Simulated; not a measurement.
# Pt2Tl3, a composed functional: a self-consistent calculation at fixed positions

Program: an electronic-structure code (development build), plane waves with its own PAW datasets. The cell is a crystal's, with a point defect. It was generated, and needn't be a real material.

## Input

Lengths are in Å, energies in eV and positions fractional. Keys for the starting density, mixing and convergence are left out.

```yaml
crystal:
  lattice:
    - [0.010918, 0.001894, 5.544043]
    - [3.473364, -3.361567, 2.777553]
    - [3.46266, 3.361781, -2.764168]
  atoms:
    - { symbol: Pt, position: [0.2599, 0.004785, 0.001915] }
    - { symbol: Pt, position: [0.762431, 0.992186, 0.000497] }
    - { symbol: Tl, position: [0.655732, 0.490533, 0.803818] }
    - { symbol: Tl, position: [0.165146, 0.177516, 0.500863] }
    - { symbol: Tl, position: [0.861242, 0.811729, 0.500449] }
kpoints:
  mp_grid: { grid: [4, 4, 4], shift: [0.0, 0.0, 0.0] }
magnetization:
  spin_polarized: false
scf:
  occupations: { method: fermi_dirac, width: 0.0669 }
  lower_state_search: "off"
hamiltonian:
  pseudopotentials: { kind: paw }
  xc: { exchange: b88, correlation: none }
basis:
  ecutwfc: 420
```

## Result

- Free energy: -58919.5755 eV per cell, -11783.9151 eV per atom (its zero depends on the PAW datasets)
- Energy extrapolated to zero smearing: -58919.5532 eV per cell
- Valence electrons: 75
- k-points at the start of the run: 36
- Spin: not polarised

Electrons near each atom are the smooth valence density's integral over a sphere (radii in Å: Pt 1.40, Tl 1.40). The spheres may overlap, only waves up to 11 Å⁻¹ are summed, and the values aren't ionic charges.

| Atom | Electrons |
|---|---|
| Pt 1 | 16.91 |
| Pt 2 | 16.91 |
| Tl 3 | 11.28 |
| Tl 4 | 11.32 |
| Tl 5 | 11.32 |

Long-wave Fourier components of the smooth valence density, as its integral over the cell times exp(-iG·r), in electrons:

| h k l | d, Å | Re | Im |
|---|---|---|---|
| 0 0 1 | 4.828 | 13.0 | 9.16 |
| 0 1 0 | 4.828 | 27.5 | -0.03 |
| 1 1 0 | 4.339 | -4.69 | -6.81 |
| 1 0 -1 | 4.322 | -4.83 | 8.21 |
| 1 0 0 | 4.279 | 5.70 | 6.69 |
| 1 1 -1 | 4.276 | 3.54 | -8.03 |
| 0 1 1 | 3.468 | 15.8 | -7.76 |
| 0 1 -1 | 3.363 | 14.6 | 7.26 |
| 2 1 -1 | 2.772 | -1.21 | 0.94 |
| 1 1 1 | 2.698 | 11.3 | 1.65 |
| 1 2 0 | 2.697 | -17.5 | 4.84 |
| 1 -1 -1 | 2.690 | -14.8 | -3.36 |
| 1 0 -2 | 2.690 | 13.2 | -2.41 |
| 1 0 1 | 2.659 | -12.6 | -0.96 |

This state isn't known to be the ground state.
